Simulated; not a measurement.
# HoSi2Pt2, PBEsol: a self-consistent calculation at fixed positions

Program: an electronic-structure code (development build), plane waves with its own PAW datasets. The cell is strained, with displaced atoms. It was generated, and needn't be a real material.

## Input

Lengths are in Å, energies in eV and positions fractional. Keys for the starting density, mixing and convergence are left out.

```yaml
crystal:
  lattice:
    - [0.062407, 4.179897, 0.005597]
    - [4.075198, 0.062407, -0.009603]
    - [2.080185, 2.114518, -4.882105]
  atoms:
    - { symbol: Ho, position: [0.00321, 0.039594, 0.01057] }
    - { symbol: Si, position: [0.390242, 0.379864, 0.247568] }
    - { symbol: Si, position: [0.622634, 0.634748, 0.71899] }
    - { symbol: Pt, position: [0.751855, 0.256525, 0.542619] }
    - { symbol: Pt, position: [0.256037, 0.748004, 0.517544] }
kpoints:
  mp_grid: { grid: [5, 5, 4], shift: [0.0, 0.5, 0.0] }
magnetization:
  spin_polarized: false
scf:
  occupations: { method: fermi_dirac, width: 0.1174 }
  lower_state_search: "off"
hamiltonian:
  pseudopotentials: { kind: paw }
  xc: pbesol
basis:
  ecutwfc: 420
```

## Result

- Free energy: -37220.5257 eV per cell, -7444.1051 eV per atom (its zero depends on the PAW datasets)
- Energy extrapolated to zero smearing: -37220.0867 eV per cell
- Valence electrons: 65
- k-points at the start of the run: 51
- Spin: not polarised

Electrons near each atom are the smooth valence density's integral over a sphere (radii in Å: Ho 1.40, Si 1.40, Pt 1.40). The spheres may overlap, only waves up to 11 Å⁻¹ are summed, and the values aren't ionic charges.

| Atom | Electrons |
|---|---|
| Ho 1 | 18.98 |
| Si 2 | 3.69 |
| Si 3 | 4.68 |
| Pt 4 | 17.49 |
| Pt 5 | 17.44 |

Long-wave Fourier components of the smooth valence density, as its integral over the cell times exp(-iG·r), in electrons:

| h k l | d, Å | Re | Im |
|---|---|---|---|
| 0 0 1 | 4.880 | -11.9 | 4.35 |
| 1 0 0 | 3.845 | 12.6 | -0.19 |
| 1 0 1 | 3.837 | 11.8 | -1.14 |
| 0 1 1 | 3.766 | 15.2 | -5.54 |
| 0 1 0 | 3.753 | 11.9 | -3.72 |
| 1 1 1 | 2.962 | -6.10 | 0.52 |
| 1 -1 0 | 2.874 | -6.21 | 3.21 |
| 1 0 -1 | 2.571 | 14.6 | 0.73 |
| 1 0 2 | 2.563 | 15.3 | -2.69 |
| 0 1 2 | 2.548 | 8.93 | -2.99 |
| 0 1 -1 | 2.536 | 11.7 | -2.46 |
| 1 1 2 | 2.534 | 27.0 | -12.0 |
| 1 1 0 | 2.530 | 29.6 | -3.93 |
| 1 -1 -1 | 2.482 | 28.4 | 6.50 |

This state isn't known to be the ground state.
